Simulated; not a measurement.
# Pb2Cd2F2, r2SCAN with spin-orbit coupling: a self-consistent calculation at fixed positions

Program: an electronic-structure code (development build), plane waves with its own PAW datasets. The cell is a known structure type with other elements put in, at an estimated volume. It was generated, and needn't be a real material.

## Input

Lengths are in Å, energies in eV and positions fractional. Keys for the starting density, mixing and convergence are left out.

```yaml
crystal:
  lattice:
    - [3.94258, 0.0, 0.0]
    - [0.0, 3.94258, 0.0]
    - [0.0, 0.0, 8.187734]
  atoms:
    - { symbol: Pb, position: [0.25, 0.25, 0.16392] }
    - { symbol: Pb, position: [0.75, 0.75, 0.83608] }
    - { symbol: Cd, position: [0.25, 0.25, 0.66297] }
    - { symbol: Cd, position: [0.75, 0.75, 0.33703] }
    - { symbol: F, position: [0.75, 0.25, 0.0] }
    - { symbol: F, position: [0.25, 0.75, 0.0] }
kpoints:
  mp_grid: { grid: [5, 5, 3], shift: [0.0, 0.0, 0.0] }
magnetization:
  noncollinear: true
  spin_orbit: true
scf:
  occupations: { method: methfessel_paxton, width: 0.0916 }
hamiltonian:
  pseudopotentials: { kind: paw_fr }
  xc: r2scan
basis:
  ecutwfc: 500
```

## Result

- Free energy: -41913.1845 eV per cell, -6985.5308 eV per atom (its zero depends on the PAW datasets)
- Energy extrapolated to zero smearing: -41913.1841 eV per cell
- Valence electrons: 82
- k-points at the start of the run: 12
- Spin: spinor wavefunctions, with every site's spin moment under 0.01 μB

Electrons near each atom are the smooth valence density's integral over a sphere (radii in Å: Pb 1.40, Cd 1.40, F 0.96). The spheres may overlap, only waves up to 11 Å⁻¹ are summed, and the values aren't ionic charges.

| Atom | Electrons |
|---|---|
| Pb 1 | 11.99 |
| Pb 2 | 11.99 |
| Cd 3 | 18.67 |
| Cd 4 | 18.67 |
| F 5 | 6.76 |
| F 6 | 6.76 |

Long-wave Fourier components of the smooth valence density, as its integral over the cell times exp(-iG·r), in electrons:

| h k l | d, Å | Re | Im |
|---|---|---|---|
| 0 0 1 | 8.188 | 6.98 | 0.00 |
| 0 0 2 | 4.094 | -11.6 | 0.00 |
| 0 1 1 | 3.552 | 10.5 | 0.00 |
| 0 1 -1 | 3.552 | -10.5 | 0.00 |
| 1 0 1 | 3.552 | 10.5 | 0.00 |
| 1 0 -1 | 3.552 | -10.5 | 0.00 |
| 0 1 2 | 2.840 | -35.4 | 0.00 |
| 0 1 -2 | 2.840 | 35.4 | 0.00 |
| 1 0 2 | 2.840 | -35.4 | 0.00 |
| 1 0 -2 | 2.840 | 35.4 | 0.00 |
| 1 1 0 | 2.788 | -28.8 | 0.00 |
| 1 -1 0 | 2.788 | 28.8 | 0.00 |
| 0 0 3 | 2.729 | 22.0 | 0.00 |
| 1 1 1 | 2.639 | 16.2 | 0.00 |

This state isn't known to be the ground state.
